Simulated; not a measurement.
# Th, PBE0 with spin-orbit coupling: a self-consistent calculation at fixed positions

Program: an electronic-structure code (development build), plane waves with its own PAW datasets. The cell is a known structure type with other elements put in, then strained and with its atoms displaced. It was generated, and needn't be a real material.

## Input

Lengths are in Å, energies in eV and positions fractional. Keys for the starting density, mixing and convergence are left out.

```yaml
crystal:
  lattice:
    - [-0.008327, 3.023753, 2.999861]
    - [3.05209, -0.000968, 2.992502]
    - [3.042581, 3.006885, 0.00854]
  atoms:
    - { symbol: Th, position: [0.882907, 0.947007, 0.094859] }
kpoints:
  mp_grid: { grid: [3, 3, 3], shift: [0, 0, 0] }
magnetization:
  noncollinear: true
  spin_orbit: true
scf:
  occupations: { method: fermi_dirac }
hamiltonian:
  pseudopotentials: { kind: paw_fr }
  xc: pbe0
basis:
  ecutwfc: 420
```

## Result

The hybrid ran on the mesh above. Its free energy and density were then corrected to a 5×5×5 mesh, by adding the change that a PBE run showed between the two meshes.

- Free energy: -13263.2132 eV per cell, -13263.2132 eV per atom (its zero depends on the PAW datasets)
- Valence electrons: 12
- k-points at the start of the run: 14
- Spin: spinor wavefunctions, with every site's spin moment under 0.01 μB

Electrons near each atom are the smooth valence density's integral over a sphere (radii in Å: Th 1.40). The spheres may overlap, only waves up to 11 Å⁻¹ are summed, and the values aren't ionic charges.

| Atom | Electrons |
|---|---|
| Th 1 | 8.21 |

Long-wave Fourier components of the smooth valence density, as its integral over the cell times exp(-iG·r), in electrons:

| h k l | d, Å | Re | Im |
|---|---|---|---|
| 1 0 0 | 3.499 | 3.52 | 3.19 |
| 0 1 0 | 3.487 | 4.46 | 1.54 |
| 1 1 1 | 3.486 | 4.20 | 2.15 |
| 0 0 1 | 3.473 | 3.89 | -2.64 |
| 0 1 1 | 3.051 | 3.63 | -0.98 |
| 1 0 1 | 3.016 | 3.65 | 0.51 |
| 1 1 0 | 2.992 | 1.75 | 3.18 |
| 1 -1 0 | 2.151 | 1.46 | 0.62 |
| 1 1 2 | 2.139 | 1.53 | -0.19 |
| 1 2 1 | 2.137 | 1.07 | 1.11 |
| 1 0 -1 | 2.136 | 0.36 | 1.49 |
| 2 1 1 | 2.130 | 0.54 | 1.43 |
| 0 1 -1 | 2.118 | 0.88 | 1.18 |
| 1 -1 -1 | 1.838 | 0.34 | 0.52 |

This state isn't known to be the ground state.
